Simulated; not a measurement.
# GaTa4Se8, r2SCAN: a self-consistent calculation at fixed positions

Program: an electronic-structure code (development build), plane waves with its own PAW datasets. The cell is disordered. It was generated, and needn't be a real material.

## Input

Lengths are in Å, energies in eV and positions fractional. Keys for the starting density, mixing and convergence are left out.

```yaml
crystal:
  lattice:
    - [6.213693, -0.56559, 1.709326]
    - [-1.443978, 7.077994, -0.165691]
    - [-0.808855, 0.659452, 6.639818]
  atoms:
    - { symbol: Ga, position: [0.728568, 0.499752, 0.455848] }
    - { symbol: Ta, position: [0.596258, 0.852803, 0.490758] }
    - { symbol: Ta, position: [0.117911, 0.188801, 0.922262] }
    - { symbol: Ta, position: [0.652826, 0.837943, 0.004027] }
    - { symbol: Ta, position: [0.235886, 0.091634, 0.464335] }
    - { symbol: Se, position: [0.123301, 0.552927, 0.046686] }
    - { symbol: Se, position: [0.281202, 0.877726, 0.830327] }
    - { symbol: Se, position: [0.372385, 0.509295, 0.310457] }
    - { symbol: Se, position: [0.755161, 0.190496, 0.702073] }
    - { symbol: Se, position: [0.798054, 0.528363, 0.831084] }
    - { symbol: Se, position: [0.913048, 0.252098, 0.315035] }
    - { symbol: Se, position: [0.004887, 0.815293, 0.22427] }
    - { symbol: Se, position: [0.590034, 0.232349, 0.114034] }
kpoints:
  mp_grid: { grid: [3, 3, 3], shift: [0.0, 0.0, 0.0] }
magnetization:
  spin_polarized: false
scf:
  occupations: { method: fermi_dirac, width: 0.0552 }
  lower_state_search: "off"
hamiltonian:
  pseudopotentials: { kind: paw }
  xc: r2scan
basis:
  ecutwfc: 500
```

## Result

- Free energy: -87383.6860 eV per cell, -6721.8220 eV per atom (its zero depends on the PAW datasets)
- Energy extrapolated to zero smearing: -87383.6356 eV per cell
- Valence electrons: 193
- k-points at the start of the run: 14
- Spin: not polarised

Electrons near each atom are the smooth valence density's integral over a sphere (radii in Å: Ga 1.40, Ta 1.40, Se 1.40). The spheres may overlap, only waves up to 11 Å⁻¹ are summed, and the values aren't ionic charges.

| Atom | Electrons |
|---|---|
| Ga 1 | 11.98 |
| Ta 2 | 10.74 |
| Ta 3 | 10.76 |
| Ta 4 | 10.71 |
| Ta 5 | 10.71 |
| Se 6 | 15.19 |
| Se 7 | 15.11 |
| Se 8 | 15.04 |
| Se 9 | 15.09 |
| Se 10 | 15.02 |
| Se 11 | 15.18 |
| Se 12 | 15.06 |
| Se 13 | 14.96 |

Long-wave Fourier components of the smooth valence density, as its integral over the cell times exp(-iG·r), in electrons:

| h k l | d, Å | Re | Im |
|---|---|---|---|
| 0 1 0 | 6.857 | -5.53 | -9.03 |
| 0 0 1 | 6.589 | 13.5 | -17.1 |
| 1 0 0 | 6.111 | 8.99 | 16.9 |
| 1 -1 0 | 5.450 | -19.9 | -7.08 |
| 0 1 1 | 5.133 | -4.89 | 22.8 |
| 1 0 1 | 4.924 | 2.49 | -16.0 |
| 0 1 -1 | 4.443 | -1.36 | -5.54 |
| 1 -1 1 | 4.284 | -5.36 | -21.6 |
| 1 0 -1 | 4.139 | 19.3 | -6.47 |
| 1 -1 -1 | 4.120 | -24.3 | 13.2 |
| 1 1 0 | 4.002 | 11.7 | -14.6 |
| 1 1 1 | 3.765 | 23.6 | 12.7 |
| 1 -2 0 | 3.469 | -7.45 | -7.91 |
| 0 2 0 | 3.429 | -5.28 | -0.95 |

This state isn't known to be the ground state.
